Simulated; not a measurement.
# Sr4N8Ge4, r2SCAN: a self-consistent calculation at fixed positions

Program: an electronic-structure code (development build), plane waves with its own PAW datasets. The cell is a known structure type with other elements put in, then strained and with its atoms displaced. It was generated, and needn't be a real material.

## Input

Lengths are in Å, energies in eV and positions fractional. Keys for the starting density, mixing and convergence are left out.

```yaml
crystal:
  lattice:
    - [5.939273, -0.010495, 0.116845]
    - [-0.012846, 7.440902, 0.07475]
    - [-2.082342, 0.055384, 5.139934]
  atoms:
    - { symbol: Sr, position: [0.314899, 0.589538, 0.178404] }
    - { symbol: Sr, position: [0.6489, 0.071596, 0.331966] }
    - { symbol: Sr, position: [0.669775, 0.41308, 0.827963] }
    - { symbol: Sr, position: [0.308358, 0.930114, 0.662654] }
    - { symbol: "N", position: [0.197232, 0.594007, 0.605358] }
    - { symbol: "N", position: [0.77713, 0.069517, 0.938733] }
    - { symbol: "N", position: [0.799425, 0.413243, 0.397584] }
    - { symbol: "N", position: [0.157405, 0.932573, 0.050082] }
    - { symbol: Ge, position: [0.121442, 0.126817, 0.06784] }
    - { symbol: Ge, position: [0.881917, 0.664052, 0.445619] }
    - { symbol: Ge, position: [0.909492, 0.866801, 0.926062] }
    - { symbol: Ge, position: [0.129826, 0.34235, 0.583213] }
    - { symbol: "N", position: [0.256087, 0.223845, 0.371576] }
    - { symbol: "N", position: [0.772325, 0.737729, 0.10722] }
    - { symbol: "N", position: [0.771683, 0.772615, 0.59425] }
    - { symbol: "N", position: [0.211667, 0.262054, 0.854] }
kpoints:
  mp_grid: { grid: [3, 3, 4], shift: [0.0, 0.5, 0.0] }
magnetization:
  spin_polarized: false
scf:
  occupations: { method: fermi_dirac }
  lower_state_search: "off"
hamiltonian:
  pseudopotentials: { kind: paw }
  xc: r2scan
basis:
  ecutwfc: 500
```

## Result

- Free energy: -34508.9478 eV per cell, -2156.8092 eV per atom (its zero depends on the PAW datasets)
- Energy extrapolated to zero smearing: -34508.9478 eV per cell
- Valence electrons: 136
- k-points at the start of the run: 19
- Spin: not polarised

Electrons near each atom are the smooth valence density's integral over a sphere (radii in Å: Sr 1.40, N 1.02, Ge 1.40). The spheres may overlap, only waves up to 11 Å⁻¹ are summed, and the values aren't ionic charges.

| Atom | Electrons |
|---|---|
| Sr 1 | 8.01 |
| Sr 2 | 8.10 |
| Sr 3 | 8.04 |
| Sr 4 | 8.11 |
| N 5 | 5.03 |
| N 6 | 5.14 |
| N 7 | 4.93 |
| N 8 | 6.10 |
| Ge 9 | 15.99 |
| Ge 10 | 15.60 |
| Ge 11 | 16.23 |
| Ge 12 | 15.23 |
| N 13 | 5.13 |
| N 14 | 5.10 |
| N 15 | 5.52 |
| N 16 | 5.51 |

Long-wave Fourier components of the smooth valence density, as the integral over the cell of the density times exp(-iG·r), in electrons:

| h k l | d, Å | Re | Im |
|---|---|---|---|
| 0 1 0 | 7.440 | 6.15 | 0.76 |
| 1 0 0 | 5.548 | 30.8 | -2.77 |
| 0 0 1 | 5.179 | -0.10 | 2.51 |
| 1 0 -1 | 4.719 | 0.54 | -3.76 |
| 1 1 0 | 4.457 | -18.5 | 2.96 |
| 1 -1 0 | 4.439 | 25.1 | -5.07 |
| 0 1 1 | 4.291 | 26.8 | -1.83 |
| 0 1 -1 | 4.211 | 24.5 | 0.13 |
| 1 -1 -1 | 4.012 | 22.7 | -1.61 |
| 1 1 -1 | 3.959 | 28.8 | -1.41 |
| 0 2 0 | 3.720 | -5.46 | -0.31 |
| 1 0 1 | 3.251 | 5.63 | 2.38 |
| 1 2 0 | 3.096 | -14.0 | 2.12 |
| 1 -2 0 | 3.084 | -7.57 | -3.31 |

This state isn't known to be the ground state.
